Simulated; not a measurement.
# AgBr, PBE: a self-consistent calculation at fixed positions

Program: an electronic-structure code (development build), plane waves with its own PAW datasets. The cell is a crystal's, with a point defect. It was generated, and needn't be a real material.

## Input

Lengths are in Å, energies in eV and positions fractional. Keys for the starting density, mixing and convergence are left out.

```yaml
crystal:
  lattice:
    - [-0.001511, 2.835285, 2.833133]
    - [2.832676, -0.002178, 2.8338]
    - [2.831981, 2.835257, -0.001483]
  atoms:
    - { symbol: Ag, position: [0.957067, 0.941717, 0.092399] }
    - { symbol: Br, position: [0.447386, 0.522439, 0.52347] }
kpoints:
  mp_grid: { grid: [6, 6, 6], shift: [0.5, 0.5, 0.5] }
magnetization:
  spin_polarized: false
scf:
  occupations: { method: fermi_dirac }
  lower_state_search: "off"
hamiltonian:
  pseudopotentials: { kind: paw }
  xc: pbe
basis:
  ecutwfc: 420
```

## Result

- Free energy: -10374.2329 eV per cell, -5187.1164 eV per atom (its zero depends on the PAW datasets)
- Energy extrapolated to zero smearing: -10374.2328 eV per cell
- Valence electrons: 26
- k-points at the start of the run: 108
- Spin: not polarised

Electrons near each atom are the smooth valence density's integral over a sphere (radii in Å: Ag 1.40, Br 1.40). The spheres may overlap, only waves up to 11 Å⁻¹ are summed, and the values aren't ionic charges.

| Atom | Electrons |
|---|---|
| Ag 1 | 17.96 |
| Br 2 | 6.14 |

Long-wave Fourier components of the smooth valence density, as its integral over the cell times exp(-iG·r), in electrons:

| h k l | d, Å | Re | Im |
|---|---|---|---|
| 0 1 0 | 3.274 | 9.25 | 5.28 |
| 1 0 0 | 3.273 | 9.80 | 2.50 |
| 0 0 1 | 3.273 | 7.94 | -6.89 |
| 1 1 1 | 3.271 | 10.1 | 0.60 |
| 1 0 1 | 2.836 | 14.1 | -3.27 |
| 1 1 0 | 2.834 | 12.2 | 7.70 |
| 0 1 1 | 2.833 | 14.3 | -3.30 |
| 0 1 -1 | 2.006 | 5.72 | 6.90 |
| 1 -1 0 | 2.005 | 9.12 | -0.47 |
| 2 1 1 | 2.004 | 8.75 | 2.99 |
| 1 0 -1 | 2.004 | 6.26 | 6.72 |
| 1 1 2 | 2.004 | 8.09 | -4.33 |
| 1 2 1 | 2.003 | 8.48 | 3.39 |
| 1 -1 1 | 1.711 | 5.00 | -4.20 |

This state isn't known to be the ground state.
